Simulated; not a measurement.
# GeSe, r2SCAN0: a self-consistent calculation at fixed positions

Program: an electronic-structure code (development build), plane waves with its own PAW datasets. The cell is a known structure type with other elements put in, at an estimated volume. It was generated, and needn't be a real material.

## Input

Lengths are in Å, energies in eV and positions fractional. Keys for the starting density, mixing and convergence are left out.

```yaml
crystal:
  lattice:
    - [0.0, 2.86639, 2.86639]
    - [2.86639, 0.0, 2.86639]
    - [2.86639, 2.86639, 0.0]
  atoms:
    - { symbol: Ge, position: [0.0, 0.0, 0.0] }
    - { symbol: Se, position: [0.5, 0.5, 0.5] }
kpoints:
  mp_grid: { grid: [3, 3, 3], shift: [0, 0, 0] }
magnetization:
  spin_polarized: false
scf:
  occupations: { method: methfessel_paxton, width: 0.0107 }
hamiltonian:
  pseudopotentials: { kind: paw }
  xc: r2scan0
basis:
  ecutwfc: 500
```

## Result

The hybrid ran on the mesh above. Its free energy and density were then corrected to a 5×5×5 mesh, by adding the change that an r2SCAN run showed between the two meshes.

- Free energy: -9779.4734 eV per cell, -4889.7367 eV per atom (its zero depends on the PAW datasets)
- Valence electrons: 30
- k-points at the start of the run: 4
- Spin: not polarised

Electrons near each atom are the smooth valence density's integral over a sphere (radii in Å: Ge 1.40, Se 1.40). The spheres may overlap, only waves up to 11 Å⁻¹ are summed, and the values aren't ionic charges.

| Atom | Electrons |
|---|---|
| Ge 1 | 12.38 |
| Se 2 | 14.90 |

Long-wave Fourier components of the smooth valence density, as its integral over the cell times exp(-iG·r), in electrons:

| h k l | d, Å | Re | Im |
|---|---|---|---|
| 0 0 1 | 3.310 | -1.51 | 0.00 |
| 0 1 0 | 3.310 | -1.51 | 0.00 |
| 1 0 0 | 3.310 | -1.51 | 0.00 |
| 1 1 1 | 3.310 | -1.51 | 0.00 |
| 0 1 1 | 2.866 | 19.9 | 0.00 |
| 1 0 1 | 2.866 | 19.9 | 0.00 |
| 1 1 0 | 2.866 | 19.9 | 0.00 |
| 0 1 -1 | 2.027 | 15.2 | 0.00 |
| 1 0 -1 | 2.027 | 15.2 | 0.00 |
| 1 1 2 | 2.027 | 15.2 | 0.00 |
| 1 2 1 | 2.027 | 15.2 | 0.00 |
| 1 -1 0 | 2.027 | 15.2 | 0.00 |
| 2 1 1 | 2.027 | 15.2 | 0.00 |
| 0 1 2 | 1.728 | -0.12 | 0.00 |

This state isn't known to be the ground state.
